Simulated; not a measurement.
# C5N2OCl4, B3LYP5: a self-consistent calculation at fixed positions

Program: an electronic-structure code (development build), plane waves with its own PAW datasets. The system is an isolated atom, molecule or cluster in a periodic box.

## Input

Lengths are in Å, energies in eV and positions fractional. Keys for the starting density, mixing and convergence are left out.

```yaml
crystal:
  lattice:
    - [16.303563, 0.0, 0.0]
    - [0.0, 12.720771, 0.0]
    - [0.0, 0.0, 16.530725]
  atoms:
    - { symbol: C, position: [0.515826078, 0.544387607, 0.581722137] }
    - { symbol: C, position: [0.575940723, 0.570677681, 0.521787725] }
    - { symbol: "N", position: [0.556056719, 0.578367599, 0.443907145] }
    - { symbol: C, position: [0.473635885, 0.564913403, 0.423886635] }
    - { symbol: "N", position: [0.423347818, 0.530841702, 0.476237571] }
    - { symbol: C, position: [0.433005091, 0.521440509, 0.555804066] }
    - { symbol: C, position: [0.367672563, 0.494309463, 0.616933919] }
    - { symbol: O, position: [0.350003423, 0.405140434, 0.623752482] }
    - { symbol: Cl, position: [0.538547067, 0.531096514, 0.68823516] }
    - { symbol: Cl, position: [0.683891269, 0.593951889, 0.553677193] }
    - { symbol: Cl, position: [0.448430824, 0.572828467, 0.31176484] }
    - { symbol: Cl, position: [0.316108731, 0.594859566, 0.667969755] }
kpoints:
  mp_grid: { grid: [1, 1, 1], shift: [0, 0, 0] }
magnetization:
  spin_polarized: false
scf:
  occupations: { method: gaussian, width: 0.0272 }
hamiltonian:
  pseudopotentials: { kind: paw }
  xc: b3lyp5
basis:
  ecutwfc: 420
```

## Result

- Free energy: -6925.3768 eV per cell, -577.1147 eV per atom (its zero depends on the PAW datasets)
- Valence electrons: 64
- k-points at the start of the run: 1
- Spin: not polarised

Electrons near each atom are the smooth valence density's integral over a sphere (radii in Å: C 1.06, N 1.02, O 0.95, Cl 1.28). The spheres may overlap, only waves up to 11 Å⁻¹ are summed, and the values aren't ionic charges.

| Atom | Electrons |
|---|---|
| C 1 | 4.39 |
| C 2 | 4.54 |
| N 3 | 5.39 |
| C 4 | 4.77 |
| N 5 | 5.63 |
| C 6 | 4.78 |
| C 7 | 5.21 |
| O 8 | 6.00 |
| Cl 9 | 6.27 |
| Cl 10 | 6.21 |
| Cl 11 | 6.17 |
| Cl 12 | 6.34 |

Long-wave Fourier components of the smooth valence density, as its integral over the cell times exp(-iG·r), in electrons:

| h k l | d, Å | Re | Im |
|---|---|---|---|
| 0 0 1 | 16.531 | -46.0 | 14.5 |
| 1 0 0 | 16.304 | -48.4 | -8.86 |
| 0 1 0 | 12.721 | -56.0 | 16.3 |
| 1 0 1 | 11.608 | 40.0 | -3.50 |
| 1 0 -1 | 11.608 | 29.7 | 10.6 |
| 0 1 1 | 10.081 | 40.7 | -24.3 |
| 0 1 -1 | 10.081 | 40.1 | 0.90 |
| 1 1 0 | 10.029 | 40.1 | -4.39 |
| 1 -1 0 | 10.029 | 46.0 | 20.1 |
| 1 1 1 | 8.575 | -32.9 | 10.6 |
| 1 1 -1 | 8.575 | -21.3 | 0.07 |
| 1 -1 1 | 8.575 | -37.4 | -4.60 |
| 1 -1 -1 | 8.575 | -32.6 | -20.1 |
| 0 0 2 | 8.265 | 11.4 | -17.7 |

This state isn't known to be the ground state.
